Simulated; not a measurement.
# F6SnCu, r2SCAN: a self-consistent calculation at fixed positions

Program: an electronic-structure code (development build), plane waves with its own PAW datasets. The cell matches entry 8103869 of the Crystallography Open Database, at 0.968 times its volume per atom.

## Input

Lengths are in Å, energies in eV and positions fractional. Keys for the starting density, mixing and convergence are left out.

```yaml
crystal:
  lattice:
    - [5.44406382, 0.0, 0.0]
    - [-2.24002006, 4.52637847, 0.0]
    - [-0.22892175, -3.03637886, 4.22339847]
  atoms:
    - { symbol: F, position: [0.748, 0.118, 0.871] }
    - { symbol: F, position: [0.252, 0.882, 0.129] }
    - { symbol: F, position: [0.737, 0.876, 0.266] }
    - { symbol: F, position: [0.263, 0.124, 0.734] }
    - { symbol: Sn, position: [0.5, 0.0, 0.5] }
    - { symbol: Cu, position: [0.0, 0.0, 0.0] }
    - { symbol: F, position: [0.25, 0.497, 0.364] }
    - { symbol: F, position: [0.75, 0.503, 0.636] }
kpoints:
  mp_grid: { grid: [4, 5, 4], shift: [0.5, 0.0, 0.5] }
magnetization:
  spin_polarized: true
scf:
  occupations: { method: gaussian, width: 0.0375 }
hamiltonian:
  pseudopotentials: { kind: paw }
  xc: r2scan
basis:
  ecutwfc: 500
```

## Result

- Free energy: -17529.9121 eV per cell, -2191.2390 eV per atom (its zero depends on the PAW datasets)
- Energy extrapolated to zero smearing: -17529.9121 eV per cell
- Valence electrons: 75
- k-points at the start of the run: 40
- Spin: collinear
- Total spin moment of the cell: about 1.0 μB

Electrons near each atom are the smooth valence density's integral over a sphere (radii in Å: F 0.96, Sn 1.40, Cu 1.40). The spheres may overlap, only waves up to 11 Å⁻¹ are summed, and the values aren't ionic charges. The spin moments are the program's own, from other spheres that don't overlap.

| Atom | Electrons | Spin moment, μB |
|---|---|---|
| F 1 | 6.79 | 0.04 |
| F 2 | 6.79 | 0.04 |
| F 3 | 6.79 | 0.00 |
| F 4 | 6.79 | 0.00 |
| Sn 5 | 13.13 | 0.00 |
| Cu 6 | 18.82 | 0.81 |
| F 7 | 6.79 | 0.04 |
| F 8 | 6.79 | 0.04 |

Long-wave Fourier components of the smooth valence density, as its integral over the cell times exp(-iG·r), in electrons:

| h k l | d, Å | Re | Im |
|---|---|---|---|
| 1 0 0 | 4.580 | 4.88 | 0.00 |
| 0 1 -1 | 4.269 | 5.09 | 0.00 |
| 0 0 1 | 4.223 | 5.30 | 0.00 |
| 1 -1 0 | 4.166 | 5.92 | 0.00 |
| 1 0 -1 | 3.833 | 30.8 | 0.00 |
| 0 1 0 | 3.675 | 30.0 | 0.00 |
| 1 -1 1 | 3.673 | 29.9 | 0.00 |
| 1 1 -1 | 2.763 | 18.0 | 0.00 |
| 2 -1 0 | 2.706 | 15.4 | 0.00 |
| 1 0 1 | 2.678 | 15.9 | 0.00 |
| 0 1 -2 | 2.601 | 8.97 | 0.00 |
| 1 -1 -1 | 2.555 | 5.02 | 0.00 |
| 1 -2 1 | 2.524 | 5.65 | 0.00 |
| 2 0 -1 | 2.388 | 8.24 | 0.00 |

This state isn't known to be the ground state.
